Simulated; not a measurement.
# Sb2Au2Ce2, r2SCAN: a self-consistent calculation at fixed positions

Program: an electronic-structure code (development build), plane waves with its own PAW datasets. The cell is a known structure type with other elements put in, at an estimated volume. It was generated, and needn't be a real material.

## Input

Lengths are in Å, energies in eV and positions fractional. Keys for the starting density, mixing and convergence are left out.

```yaml
crystal:
  lattice:
    - [2.351119, 4.072254, 0.0]
    - [-2.351119, 4.072254, 0.0]
    - [0.0, 0.0, 8.546409]
  atoms:
    - { symbol: Sb, position: [0.3333, 0.3334, 0.25] }
    - { symbol: Sb, position: [0.6666, 0.6667, 0.75] }
    - { symbol: Au, position: [0.3333, 0.3334, 0.75] }
    - { symbol: Au, position: [0.6666, 0.6667, 0.25] }
    - { symbol: Ce, position: [0.0, 0.0, 0.0] }
    - { symbol: Ce, position: [0.0, 0.0, 0.5] }
kpoints:
  mp_grid: { grid: [5, 5, 2], shift: [0.0, 0.0, 0.0] }
magnetization:
  spin_polarized: false
scf:
  occupations: { method: fermi_dirac }
  lower_state_search: standard
hamiltonian:
  pseudopotentials: { kind: paw }
  xc: r2scan
basis:
  ecutwfc: 500
```

## Result

- Free energy: -52509.4862 eV per cell, -8751.5810 eV per atom (its zero depends on the PAW datasets)
- Energy extrapolated to zero smearing: -52509.2064 eV per cell
- Valence electrons: 92
- k-points at the start of the run: 18
- Spin: not polarised

Electrons near each atom are the smooth valence density's integral over a sphere (radii in Å: Sb 1.40, Au 1.40, Ce 1.40). The spheres may overlap, only waves up to 11 Å⁻¹ are summed, and the values aren't ionic charges.

| Atom | Electrons |
|---|---|
| Sb 1 | 13.24 |
| Sb 2 | 13.24 |
| Au 3 | 17.95 |
| Au 4 | 17.95 |
| Ce 5 | 9.20 |
| Ce 6 | 9.20 |

Long-wave Fourier components of the smooth valence density, as its integral over the cell times exp(-iG·r), in electrons:

| h k l | d, Å | Re | Im |
|---|---|---|---|
| 0 0 2 | 4.273 | -37.8 | 0.00 |
| 0 1 0 | 4.072 | -12.0 | 0.01 |
| 1 0 0 | 4.072 | -12.0 | -0.01 |
| 1 1 0 | 4.072 | -12.0 | 0.00 |
| 0 1 1 | 3.676 | 5.78 | 0.00 |
| 0 1 -1 | 3.676 | -5.78 | 0.00 |
| 1 0 1 | 3.676 | 5.78 | 0.00 |
| 1 0 -1 | 3.676 | -5.78 | 0.00 |
| 1 1 1 | 3.676 | -5.78 | 0.00 |
| 1 1 -1 | 3.676 | 5.78 | 0.00 |
| 0 1 2 | 2.948 | 29.0 | -0.01 |
| 0 1 -2 | 2.948 | 29.0 | -0.01 |
| 1 0 2 | 2.948 | 29.0 | 0.01 |
| 1 0 -2 | 2.948 | 29.0 | 0.01 |

This state isn't known to be the ground state.
